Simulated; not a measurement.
# Cr2O2Br2, HSE06: a self-consistent calculation at fixed positions

Program: an electronic-structure code (development build), plane waves with its own PAW datasets. The cell is strained, with displaced atoms. It was generated, and needn't be a real material.

## Input

Lengths are in Å, energies in eV and positions fractional. Keys for the starting density, mixing and convergence are left out.

```yaml
crystal:
  lattice:
    - [3.737384, -0.060563, 0.017486]
    - [-0.05067, 3.213103, -0.033698]
    - [0.037841, -0.087163, 8.443263]
  atoms:
    - { symbol: Cr, position: [0.232429, 0.234962, 0.105718], spin: 3.0 }
    - { symbol: Cr, position: [0.746973, 0.738523, 0.895973], spin: 3.0 }
    - { symbol: O, position: [0.241861, 0.76601, 0.967237] }
    - { symbol: O, position: [0.744549, 0.250352, 0.045748] }
    - { symbol: Br, position: [0.257444, 0.761736, 0.312552] }
    - { symbol: Br, position: [0.742149, 0.246592, 0.683414] }
kpoints:
  mp_grid: { grid: [3, 3, 1], shift: [0, 0, 0] }
magnetization:
  spin_polarized: true
scf:
  occupations: { method: fermi_dirac, width: 0.0337 }
hamiltonian:
  pseudopotentials: { kind: paw }
  xc: hse06
basis:
  ecutwfc: 420
```

## Result

The hybrid ran on the mesh above. Its free energy and density were then corrected to a 5×6×2 mesh, by adding the change that a PBE run showed between the two meshes.

- Free energy: -13462.6700 eV per cell, -2243.7783 eV per atom (its zero depends on the PAW datasets)
- Valence electrons: 54
- k-points at the start of the run: 5
- Spin: collinear
- Total spin moment of the cell: about 6.0 μB

Electrons near each atom are the smooth valence density's integral over a sphere (radii in Å: Cr 1.40, O 0.95, Br 1.40). The spheres may overlap, only waves up to 11 Å⁻¹ are summed, and the values aren't ionic charges. The spin moments are the program's own, from other spheres that don't overlap.

| Atom | Electrons | Spin moment, μB |
|---|---|---|
| Cr 1 | 14.14 | 2.37 |
| Cr 2 | 13.81 | 2.45 |
| O 3 | 5.85 | 0.02 |
| O 4 | 5.83 | 0.01 |
| Br 5 | 6.27 | -0.01 |
| Br 6 | 6.23 | -0.02 |

Long-wave Fourier components of the smooth valence density, as its integral over the cell times exp(-iG·r), in electrons:

| h k l | d, Å | Re | Im |
|---|---|---|---|
| 0 0 1 | 8.442 | 27.0 | -0.65 |
| 0 0 2 | 4.221 | 8.41 | -0.97 |
| 1 0 0 | 3.736 | 0.67 | 0.05 |
| 1 0 1 | 3.427 | -15.4 | -0.77 |
| 1 0 -1 | 3.405 | 17.2 | 0.64 |
| 0 1 0 | 3.211 | 0.99 | -0.02 |
| 0 1 -1 | 3.022 | 8.66 | 1.20 |
| 0 1 1 | 2.981 | -7.69 | -0.79 |
| 0 0 3 | 2.814 | 4.00 | -0.50 |
| 1 0 2 | 2.810 | -9.12 | -0.98 |
| 1 0 -2 | 2.785 | 10.0 | 0.87 |
| 0 1 -2 | 2.582 | 23.2 | 1.50 |
| 0 1 2 | 2.531 | -22.2 | -0.68 |
| 1 -1 0 | 2.474 | 4.75 | -1.16 |

This state isn't known to be the ground state. A hybrid can settle in a wrong state on a partly filled d or f shell, so these values are doubtful.
